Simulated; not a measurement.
# Ta5Be4, r2SCAN: a self-consistent calculation at fixed positions

Program: an electronic-structure code (development build), plane waves with its own PAW datasets. The cell is a known structure type with other elements put in, at an estimated volume. It was generated, and needn't be a real material.

## Input

Lengths are in Å, energies in eV and positions fractional. Keys for the starting density, mixing and convergence are left out.

```yaml
crystal:
  lattice:
    - [0.0, 0.0, 3.062419]
    - [4.374278, -4.374278, 1.531209]
    - [4.374278, 4.374278, -1.531209]
  atoms:
    - { symbol: Ta, position: [0.0, 0.0, 0.0] }
    - { symbol: Be, position: [0.284, 0.7678, 0.3358] }
    - { symbol: Be, position: [0.0518, 0.6642, 0.7678] }
    - { symbol: Be, position: [0.716, 0.2322, 0.6642] }
    - { symbol: Be, position: [0.9482, 0.3358, 0.2322] }
    - { symbol: Ta, position: [0.3682, 0.9368, 0.6732] }
    - { symbol: Ta, position: [0.305, 0.3268, 0.9368] }
    - { symbol: Ta, position: [0.6318, 0.0632, 0.3268] }
    - { symbol: Ta, position: [0.695, 0.6732, 0.0632] }
kpoints:
  mp_grid: { grid: [6, 3, 3], shift: [0.5, 0.5, 0.5] }
magnetization:
  spin_polarized: false
scf:
  occupations: { method: gaussian, width: 0.1092 }
  lower_state_search: "off"
hamiltonian:
  pseudopotentials: { kind: paw }
  xc: r2scan
basis:
  ecutwfc: 500
```

## Result

- Free energy: -50085.2668 eV per cell, -5565.0296 eV per atom (its zero depends on the PAW datasets)
- Energy extrapolated to zero smearing: -50085.2470 eV per cell
- Valence electrons: 73
- k-points at the start of the run: 27
- Spin: not polarised

Electrons near each atom are the smooth valence density's integral over a sphere (radii in Å: Ta 1.40, Be 1.31). The spheres may overlap, only waves up to 11 Å⁻¹ are summed, and the values aren't ionic charges.

| Atom | Electrons |
|---|---|
| Ta 1 | 12.42 |
| Be 2 | 2.53 |
| Be 3 | 2.53 |
| Be 4 | 2.53 |
| Be 5 | 2.53 |
| Ta 6 | 11.94 |
| Ta 7 | 11.94 |
| Ta 8 | 11.94 |
| Ta 9 | 11.94 |

Long-wave Fourier components of the smooth valence density, as its integral over the cell times exp(-iG·r), in electrons:

| h k l | d, Å | Re | Im |
|---|---|---|---|
| 0 1 0 | 6.186 | 19.8 | 0.00 |
| 0 0 1 | 6.186 | 19.8 | 0.00 |
| 0 1 1 | 4.374 | -6.94 | 0.00 |
| 0 1 -1 | 4.374 | -6.94 | 0.00 |
| 0 2 0 | 3.093 | 6.82 | 0.00 |
| 0 0 2 | 3.093 | 6.82 | 0.00 |
| 1 1 0 | 2.890 | -5.66 | 0.00 |
| 1 0 0 | 2.890 | -5.67 | 0.00 |
| 1 0 -1 | 2.890 | -5.67 | 0.00 |
| 1 1 -1 | 2.890 | -5.67 | 0.00 |
| 0 1 2 | 2.767 | 6.27 | 0.00 |
| 0 2 1 | 2.767 | -14.1 | 0.00 |
| 0 2 -1 | 2.767 | 6.28 | 0.00 |
| 0 1 -2 | 2.767 | -14.1 | 0.00 |

This state isn't known to be the ground state.
